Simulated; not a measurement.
# FMg3, a composed functional: a self-consistent calculation at fixed positions

Program: an electronic-structure code (development build), plane waves with its own PAW datasets. The cell is a known structure type with other elements put in, at an estimated volume. It was generated, and needn't be a real material.

## Input

Lengths are in Å, energies in eV and positions fractional. Keys for the starting density, mixing and convergence are left out.

```yaml
crystal:
  lattice:
    - [0.0, 3.38396, 3.38396]
    - [3.38396, 0.0, 3.38396]
    - [3.38396, 3.38396, 0.0]
  atoms:
    - { symbol: F, position: [0.0, 0.0, 0.0] }
    - { symbol: Mg, position: [0.25, 0.25, 0.25] }
    - { symbol: Mg, position: [0.75, 0.75, 0.75] }
    - { symbol: Mg, position: [0.5, 0.5, 0.5] }
kpoints:
  mp_grid: { grid: [5, 5, 5], shift: [0.0, 0.0, 0.0] }
magnetization:
  spin_polarized: false
scf:
  occupations: { method: gaussian, width: 0.0185 }
  lower_state_search: "off"
hamiltonian:
  pseudopotentials: { kind: paw }
  xc: { exchange: slater, correlation: pbe }
basis:
  ecutwfc: 420
```

## Result

- Free energy: -6451.1293 eV per cell, -1612.7823 eV per atom (its zero depends on the PAW datasets)
- Energy extrapolated to zero smearing: -6451.1286 eV per cell
- Valence electrons: 37
- k-points at the start of the run: 10
- Spin: not polarised

Electrons near each atom are the smooth valence density's integral over a sphere (radii in Å: F 0.96, Mg 1.40). The spheres may overlap, only waves up to 11 Å⁻¹ are summed, and the values aren't ionic charges.

| Atom | Electrons |
|---|---|
| F 1 | 6.54 |
| Mg 2 | 8.81 |
| Mg 3 | 8.81 |
| Mg 4 | 8.98 |

Long-wave Fourier components of the smooth valence density, as its integral over the cell times exp(-iG·r), in electrons:

| h k l | d, Å | Re | Im |
|---|---|---|---|
| 0 0 1 | 3.908 | -1.72 | 0.00 |
| 0 1 0 | 3.908 | -1.72 | 0.00 |
| 1 0 0 | 3.908 | -1.72 | 0.00 |
| 1 1 1 | 3.908 | -1.72 | 0.00 |
| 0 1 1 | 3.384 | -1.55 | 0.00 |
| 1 0 1 | 3.384 | -1.55 | 0.00 |
| 1 1 0 | 3.384 | -1.55 | 0.00 |
| 0 1 -1 | 2.393 | 23.7 | 0.00 |
| 1 0 -1 | 2.393 | 23.7 | 0.00 |
| 1 1 2 | 2.393 | 23.7 | 0.00 |
| 1 2 1 | 2.393 | 23.7 | 0.00 |
| 1 -1 0 | 2.393 | 23.7 | 0.00 |
| 2 1 1 | 2.393 | 23.7 | 0.00 |
| 0 1 2 | 2.041 | -1.82 | 0.00 |

This state isn't known to be the ground state.
